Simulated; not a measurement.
# Ba2ErOsO6, r2SCAN: a self-consistent calculation at fixed positions

Program: an electronic-structure code (development build), plane waves with its own PAW datasets. The cell is a known structure type with other elements put in, then strained and with its atoms displaced. It was generated, and needn't be a real material.

## Input

Lengths are in Å, energies in eV and positions fractional. Keys for the starting density, mixing and convergence are left out.

```yaml
crystal:
  lattice:
    - [-0.014462, 4.23387, 4.048484]
    - [4.291276, -0.159115, 4.193138]
    - [4.178581, 4.265828, -0.04642]
  atoms:
    - { symbol: Ba, position: [0.224266, 0.24527, 0.250863] }
    - { symbol: Ba, position: [0.771815, 0.74493, 0.741119] }
    - { symbol: Er, position: [0.483544, 0.500738, 0.512313] }
    - { symbol: Os, position: [0.033499, 0.98561, 0.985306] }
    - { symbol: O, position: [0.757343, 0.238648, 0.239931] }
    - { symbol: O, position: [0.251712, 0.757318, 0.227916] }
    - { symbol: O, position: [0.223496, 0.761448, 0.776003] }
    - { symbol: O, position: [0.767619, 0.254372, 0.746245] }
    - { symbol: O, position: [0.221135, 0.234715, 0.747995] }
    - { symbol: O, position: [0.78429, 0.77966, 0.245987] }
kpoints:
  mp_grid: { grid: [4, 4, 4], shift: [0.0, 0.0, 0.5] }
magnetization:
  spin_polarized: false
scf:
  occupations: { method: gaussian, width: 0.0479 }
  lower_state_search: standard
hamiltonian:
  pseudopotentials: { kind: paw }
  xc: r2scan
basis:
  ecutwfc: 500
```

## Result

- Free energy: -38843.8869 eV per cell, -3884.3887 eV per atom (its zero depends on the PAW datasets)
- Energy extrapolated to zero smearing: -38843.8783 eV per cell
- Valence electrons: 94
- k-points at the start of the run: 32
- Spin: not polarised

Electrons near each atom are the smooth valence density's integral over a sphere (radii in Å: Ba 1.40, Er 1.40, Os 1.40, O 0.95). The spheres may overlap, only waves up to 11 Å⁻¹ are summed, and the values aren't ionic charges.

| Atom | Electrons |
|---|---|
| Ba 1 | 7.35 |
| Ba 2 | 7.35 |
| Er 3 | 20.18 |
| Os 4 | 15.61 |
| O 5 | 5.65 |
| O 6 | 5.70 |
| O 7 | 5.79 |
| O 8 | 5.65 |
| O 9 | 5.79 |
| O 10 | 5.72 |

Long-wave Fourier components of the smooth valence density, as the integral over the cell of the density times exp(-iG·r), in electrons:

| h k l | d, Å | Re | Im |
|---|---|---|---|
| 0 1 0 | 5.052 | -3.46 | 1.03 |
| 0 0 1 | 4.877 | -4.29 | 2.44 |
| 1 0 0 | 4.825 | -0.30 | -4.24 |
| 1 1 1 | 4.808 | -1.78 | -1.00 |
| 1 0 1 | 4.325 | 28.2 | -1.43 |
| 0 1 1 | 4.240 | 28.2 | 0.76 |
| 1 1 0 | 4.140 | 28.9 | 0.10 |
| 1 -1 0 | 3.072 | 21.2 | -1.29 |
| 0 1 -1 | 3.059 | 21.8 | 3.23 |
| 1 2 1 | 2.996 | 22.1 | 1.62 |
| 1 1 2 | 2.985 | 20.6 | -0.07 |
| 1 0 -1 | 2.929 | 20.2 | -2.00 |
| 2 1 1 | 2.926 | 21.2 | 2.03 |
| 1 -1 1 | 2.653 | -5.91 | -2.12 |

This state isn't known to be the ground state. Spin polarisation was switched off, and a magnetic state may lie much lower.
